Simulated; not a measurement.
# Eu2Pd6Ti2Ge2Nd2, PBE: a self-consistent calculation at fixed positions

Program: an electronic-structure code (development build), plane waves with its own PAW datasets. The cell is a stack of two films. It was generated, and needn't be a real material.

## Input

Lengths are in Å, energies in eV and positions fractional. Keys for the starting density, mixing and convergence are left out.

```yaml
crystal:
  lattice:
    - [4.117039, 0.071699, 0.034846]
    - [-0.071699, -4.212612, -0.017984]
    - [0.14392, 0.074277, 17.478977]
  atoms:
    - { symbol: Eu, position: [0.760445, 0.877578, 0.064236] }
    - { symbol: Eu, position: [0.790525, 0.864117, 0.31482] }
    - { symbol: Pd, position: [0.288864, 0.351167, 0.06432] }
    - { symbol: Pd, position: [0.271037, 0.351268, 0.312644] }
    - { symbol: Pd, position: [0.293633, 0.861134, 0.191715] }
    - { symbol: Pd, position: [0.281261, 0.859837, 0.441995] }
    - { symbol: Pd, position: [0.769571, 0.366017, 0.189658] }
    - { symbol: Pd, position: [0.793283, 0.349905, 0.44246] }
    - { symbol: Ti, position: [0.606742, 0.492392, 0.751276] }
    - { symbol: Ti, position: [0.096453, 0.000271, 0.749408] }
    - { symbol: Ge, position: [0.611996, 0.988463, 0.85415] }
    - { symbol: Ge, position: [0.102543, 0.507811, 0.653031] }
    - { symbol: Nd, position: [0.601802, 0.988636, 0.60096] }
    - { symbol: Nd, position: [0.116614, 0.503169, 0.902458] }
kpoints:
  mp_grid: { grid: [5, 4, 1], shift: [0.5, 0.0, 0.0] }
magnetization:
  spin_polarized: false
scf:
  occupations: { method: fermi_dirac }
  lower_state_search: "off"
hamiltonian:
  pseudopotentials: { kind: paw }
  xc: pbe
basis:
  ecutwfc: 420
```

## Result

- Free energy: -87612.7578 eV per cell, -6258.0541 eV per atom (its zero depends on the PAW datasets)
- Energy extrapolated to zero smearing: -87611.2297 eV per cell
- Valence electrons: 222
- k-points at the start of the run: 11
- Spin: not polarised

Electrons near each atom are the smooth valence density's integral over a sphere (radii in Å: Eu 1.40, Pd 1.40, Ti 1.40, Ge 1.40, Nd 1.40). The spheres may overlap, only waves up to 11 Å⁻¹ are summed, and the values aren't ionic charges.

| Atom | Electrons |
|---|---|
| Eu 1 | 14.80 |
| Eu 2 | 14.83 |
| Pd 3 | 17.26 |
| Pd 4 | 17.21 |
| Pd 5 | 17.22 |
| Pd 6 | 17.09 |
| Pd 7 | 17.20 |
| Pd 8 | 17.08 |
| Ti 9 | 10.88 |
| Ti 10 | 10.89 |
| Ge 11 | 13.08 |
| Ge 12 | 13.13 |
| Nd 13 | 11.52 |
| Nd 14 | 11.57 |

Long-wave Fourier components of the smooth valence density, as its integral over the cell times exp(-iG·r), in electrons:

| h k l | d, Å | Re | Im |
|---|---|---|---|
| 0 0 1 | 17.477 | -1.33 | -29.1 |
| 0 0 2 | 8.738 | -22.2 | -0.34 |
| 0 0 3 | 5.826 | -3.74 | -23.2 |
| 0 0 4 | 4.369 | -11.6 | 6.11 |
| 0 1 0 | 4.211 | 0.18 | -3.81 |
| 1 0 0 | 4.115 | -2.31 | -3.55 |
| 0 1 -1 | 4.101 | 2.52 | -1.90 |
| 0 1 1 | 4.086 | -6.14 | -1.50 |
| 1 0 1 | 4.020 | -7.08 | 1.05 |
| 1 0 -1 | 3.991 | -0.89 | -3.01 |
| 0 1 -2 | 3.805 | 1.94 | -6.11 |
| 0 1 2 | 3.781 | 1.49 | 4.38 |
| 1 0 2 | 3.747 | -3.46 | 0.39 |
| 1 0 -2 | 3.699 | 0.93 | -0.34 |

This state isn't known to be the ground state.
